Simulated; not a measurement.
# La2O6Ti2, r2SCAN: a self-consistent calculation at fixed positions

Program: an electronic-structure code (development build), plane waves with its own PAW datasets. The cell is a known structure type with other elements put in, at an estimated volume. It was generated, and needn't be a real material.

## Input

Lengths are in Å, energies in eV and positions fractional. Keys for the starting density, mixing and convergence are left out.

```yaml
crystal:
  lattice:
    - [3.88391602, 3.88391602, 0.0]
    - [0.0, 3.88391602, 3.88391602]
    - [3.88391602, 0.0, 3.88391602]
  atoms:
    - { symbol: La, position: [0.0, 0.0, 0.0] }
    - { symbol: La, position: [0.5, 0.5, 0.5] }
    - { symbol: O, position: [0.0, 0.5, 0.5] }
    - { symbol: O, position: [0.5, 0.0, 0.0] }
    - { symbol: O, position: [0.0, 0.5, 0.0] }
    - { symbol: O, position: [0.5, 0.0, 0.5] }
    - { symbol: O, position: [0.0, 0.0, 0.5] }
    - { symbol: O, position: [0.5, 0.5, 0.0] }
    - { symbol: Ti, position: [0.25, 0.25, 0.25] }
    - { symbol: Ti, position: [0.75, 0.75, 0.75] }
kpoints:
  mp_grid: { grid: [4, 4, 4], shift: [0.0, 0.0, 0.0] }
magnetization:
  spin_polarized: false
scf:
  occupations: { method: fermi_dirac, width: 0.0227 }
hamiltonian:
  pseudopotentials: { kind: paw }
  xc: r2scan
basis:
  ecutwfc: 500
```

## Result

- Free energy: -20968.7244 eV per cell, -2096.8724 eV per atom (its zero depends on the PAW datasets)
- Energy extrapolated to zero smearing: -20968.7224 eV per cell
- Valence electrons: 82
- k-points at the start of the run: 8
- Spin: not polarised

Electrons near each atom are the smooth valence density's integral over a sphere (radii in Å: La 1.40, O 0.95, Ti 1.40). The spheres may overlap, only waves up to 11 Å⁻¹ are summed, and the values aren't ionic charges.

| Atom | Electrons |
|---|---|
| La 1 | 8.15 |
| La 2 | 8.15 |
| O 3 | 5.81 |
| O 4 | 5.81 |
| O 5 | 5.81 |
| O 6 | 5.81 |
| O 7 | 5.81 |
| O 8 | 5.81 |
| Ti 9 | 12.34 |
| Ti 10 | 12.34 |

Long-wave Fourier components of the smooth valence density, as its integral over the cell times exp(-iG·r), in electrons:

| h k l | d, Å | Re | Im |
|---|---|---|---|
| 0 1 1 | 3.884 | -16.1 | 0.00 |
| 1 0 1 | 3.884 | -16.1 | 0.00 |
| 1 1 0 | 3.884 | -16.1 | 0.00 |
| 1 2 1 | 2.746 | 11.8 | 0.00 |
| 2 1 1 | 2.746 | 11.8 | 0.00 |
| 0 1 -1 | 2.746 | 11.8 | 0.00 |
| 1 0 -1 | 2.746 | 11.8 | 0.00 |
| 1 1 2 | 2.746 | 11.8 | 0.00 |
| 1 -1 0 | 2.746 | 11.8 | 0.00 |
| 0 0 2 | 2.242 | 14.4 | 0.00 |
| 0 2 0 | 2.242 | 14.4 | 0.00 |
| 2 0 0 | 2.242 | 14.4 | 0.00 |
| 2 2 2 | 2.242 | 14.4 | 0.00 |
| 0 2 2 | 1.942 | 29.3 | 0.00 |

This state isn't known to be the ground state.
